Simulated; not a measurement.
# OsSi2Pd2, BLYP: a self-consistent calculation at fixed positions

Program: an electronic-structure code (development build), plane waves with its own PAW datasets. The cell is a known structure type with other elements put in, at an estimated volume. It was generated, and needn't be a real material.

## Input

Lengths are in Å, energies in eV and positions fractional. Keys for the starting density, mixing and convergence are left out.

```yaml
crystal:
  lattice:
    - [0.0, 3.954891, 0.0]
    - [3.954891, 0.0, 0.0]
    - [1.977446, 1.977446, -4.723101]
  atoms:
    - { symbol: Os, position: [0.0, 0.0, 0.0] }
    - { symbol: Si, position: [0.385, 0.385, 0.23] }
    - { symbol: Si, position: [0.615, 0.615, 0.77] }
    - { symbol: Pd, position: [0.75, 0.25, 0.5] }
    - { symbol: Pd, position: [0.25, 0.75, 0.5] }
kpoints:
  mp_grid: { grid: [5, 5, 4], shift: [0.5, 0.5, 0.0] }
magnetization:
  spin_polarized: false
scf:
  occupations: { method: fermi_dirac, width: 0.0659 }
  lower_state_search: "off"
hamiltonian:
  pseudopotentials: { kind: paw }
  xc: blyp
basis:
  ecutwfc: 420
```

## Result

- Free energy: -26661.9794 eV per cell, -5332.3959 eV per atom (its zero depends on the PAW datasets)
- Energy extrapolated to zero smearing: -26661.9598 eV per cell
- Valence electrons: 60
- k-points at the start of the run: 33
- Spin: not polarised

Electrons near each atom are the smooth valence density's integral over a sphere (radii in Å: Os 1.40, Si 1.40, Pd 1.40). The spheres may overlap, only waves up to 11 Å⁻¹ are summed, and the values aren't ionic charges.

| Atom | Electrons |
|---|---|
| Os 1 | 14.49 |
| Si 2 | 4.04 |
| Si 3 | 4.04 |
| Pd 4 | 17.78 |
| Pd 5 | 17.78 |

Long-wave Fourier components of the smooth valence density, as its integral over the cell times exp(-iG·r), in electrons:

| h k l | d, Å | Re | Im |
|---|---|---|---|
| 0 0 1 | 4.723 | -16.6 | 0.00 |
| 0 1 0 | 3.648 | 8.25 | 0.00 |
| 0 1 1 | 3.648 | 8.25 | 0.00 |
| 1 0 0 | 3.648 | 8.25 | 0.00 |
| 1 0 1 | 3.648 | 8.25 | 0.00 |
| 1 1 1 | 2.796 | -11.8 | 0.00 |
| 1 -1 0 | 2.796 | -11.8 | 0.00 |
| 0 1 -1 | 2.463 | 7.72 | 0.00 |
| 0 1 2 | 2.463 | 7.72 | 0.00 |
| 1 0 2 | 2.463 | 7.72 | 0.00 |
| 1 0 -1 | 2.463 | 7.72 | 0.00 |
| 1 1 0 | 2.406 | 25.9 | 0.00 |
| 1 1 2 | 2.406 | 25.9 | 0.00 |
| 1 -1 1 | 2.406 | 25.9 | 0.00 |

This state isn't known to be the ground state.
